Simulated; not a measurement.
# BrO2, a composed functional: a self-consistent calculation at fixed positions

Program: an electronic-structure code (development build), plane waves with its own PAW datasets. The cell is a known structure type with other elements put in, then strained and with its atoms displaced. It was generated, and needn't be a real material.

## Input

Lengths are in Å, energies in eV and positions fractional. Keys for the starting density, mixing and convergence are left out.

```yaml
crystal:
  lattice:
    - [-0.063436, 2.927731, 2.948226]
    - [2.871101, -0.003269, 2.888059]
    - [2.909774, 2.906237, -0.041942]
  atoms:
    - { symbol: Br, position: [0.011096, 0.021973, 0.990793] }
    - { symbol: O, position: [0.25293, 0.27016, 0.296053] }
    - { symbol: O, position: [0.786344, 0.772418, 0.767721] }
kpoints:
  mp_grid: { grid: [3, 3, 3], shift: [0, 0, 0] }
magnetization:
  spin_polarized: false
scf:
  occupations: { method: fermi_dirac }
hamiltonian:
  pseudopotentials: { kind: paw }
  xc: { exchange: pbesol, correlation: pbesol, exx: { coeff: 0.318 } }
basis:
  ecutwfc: 420
```

## Result

The hybrid ran on the mesh above. Its free energy and density were then corrected to a 5×5×5 mesh, by adding the change that a PBEsol run showed between the two meshes.

- Free energy: -3869.4416 eV per cell, -1289.8139 eV per atom (its zero depends on the PAW datasets)
- Valence electrons: 19
- k-points at the start of the run: 14
- Spin: not polarised

Electrons near each atom are the smooth valence density's integral over a sphere (radii in Å: Br 1.40, O 0.95). The spheres may overlap, only waves up to 11 Å⁻¹ are summed, and the values aren't ionic charges.

| Atom | Electrons |
|---|---|
| Br 1 | 5.40 |
| O 2 | 5.24 |
| O 3 | 5.25 |

Long-wave Fourier components of the smooth valence density, as its integral over the cell times exp(-iG·r), in electrons:

| h k l | d, Å | Re | Im |
|---|---|---|---|
| 1 0 0 | 3.435 | 4.10 | -0.35 |
| 0 0 1 | 3.401 | 2.29 | 0.26 |
| 0 1 0 | 3.342 | 3.09 | -0.42 |
| 1 1 1 | 3.337 | 2.77 | -0.45 |
| 1 1 0 | 2.938 | -5.81 | 1.65 |
| 0 1 1 | 2.921 | -5.60 | 2.62 |
| 1 0 1 | 2.918 | -5.64 | 2.72 |
| 1 0 -1 | 2.108 | 6.88 | 0.39 |
| 2 1 1 | 2.077 | 5.76 | -3.45 |
| 1 -1 0 | 2.073 | 6.70 | 0.11 |
| 0 1 -1 | 2.064 | 6.86 | 0.24 |
| 1 1 2 | 2.056 | 5.61 | -3.76 |
| 1 2 1 | 2.036 | 5.74 | -3.57 |
| 2 1 0 | 1.791 | -0.66 | 0.33 |

This state isn't known to be the ground state.
